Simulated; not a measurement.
# HfF6Rb2, PBE: a self-consistent calculation at fixed positions

Program: an electronic-structure code (development build), plane waves with its own PAW datasets. The cell is strained, with displaced atoms. It was generated, and needn't be a real material.

## Input

Lengths are in Å, energies in eV and positions fractional. Keys for the starting density, mixing and convergence are left out.

```yaml
crystal:
  lattice:
    - [6.49445, 0.11215, -0.045124]
    - [-3.1501, 5.340115, 0.07817]
    - [-0.035421, 0.050403, 4.867077]
  atoms:
    - { symbol: Hf, position: [0.006134, 0.994225, 0.006611] }
    - { symbol: F, position: [0.167444, 0.829399, 0.212134] }
    - { symbol: F, position: [0.169608, 0.336506, 0.206504] }
    - { symbol: F, position: [0.660957, 0.827613, 0.208878] }
    - { symbol: F, position: [0.833411, 0.166543, 0.786197] }
    - { symbol: F, position: [0.337218, 0.168535, 0.788851] }
    - { symbol: F, position: [0.821038, 0.66289, 0.796496] }
    - { symbol: Rb, position: [0.325848, 0.668839, 0.691609] }
    - { symbol: Rb, position: [0.671374, 0.332653, 0.310536] }
kpoints:
  mp_grid: { grid: [3, 4, 4], shift: [0.5, 0.5, 0.5] }
magnetization:
  spin_polarized: false
scf:
  occupations: { method: fermi_dirac }
  lower_state_search: "off"
hamiltonian:
  pseudopotentials: { kind: paw }
  xc: pbe
basis:
  ecutwfc: 420
```

## Result

- Free energy: -27119.5512 eV per cell, -3013.2835 eV per atom (its zero depends on the PAW datasets)
- Energy extrapolated to zero smearing: -27119.5512 eV per cell
- Valence electrons: 86
- k-points at the start of the run: 24
- Spin: not polarised

Electrons near each atom are the smooth valence density's integral over a sphere (radii in Å: Hf 1.40, F 0.96, Rb 1.40). The spheres may overlap, only waves up to 11 Å⁻¹ are summed, and the values aren't ionic charges.

| Atom | Electrons |
|---|---|
| Hf 1 | 23.94 |
| F 2 | 6.71 |
| F 3 | 6.69 |
| F 4 | 6.67 |
| F 5 | 6.68 |
| F 6 | 6.68 |
| F 7 | 6.70 |
| Rb 8 | 7.44 |
| Rb 9 | 7.44 |

Long-wave Fourier components of the smooth valence density, as its integral over the cell times exp(-iG·r), in electrons:

| h k l | d, Å | Re | Im |
|---|---|---|---|
| 1 0 0 | 5.651 | 21.5 | -0.74 |
| 1 -1 0 | 5.476 | 21.4 | -1.43 |
| 0 1 0 | 5.393 | 21.3 | 0.94 |
| 0 0 1 | 4.866 | 26.7 | -0.82 |
| 1 0 -1 | 3.691 | 24.3 | 0.32 |
| 1 0 1 | 3.684 | 20.4 | -1.58 |
| 1 -1 -1 | 3.680 | 21.3 | -0.78 |
| 0 1 1 | 3.651 | 24.3 | 0.51 |
| 1 -1 1 | 3.596 | 24.6 | -1.95 |
| 0 1 -1 | 3.575 | 19.5 | 1.46 |
| 2 -1 0 | 3.245 | 15.5 | -0.97 |
| 1 1 0 | 3.193 | 15.5 | -0.45 |
| 1 -2 0 | 3.099 | 14.9 | -1.97 |
| 2 0 0 | 2.825 | -4.21 | -1.75 |

This state isn't known to be the ground state.
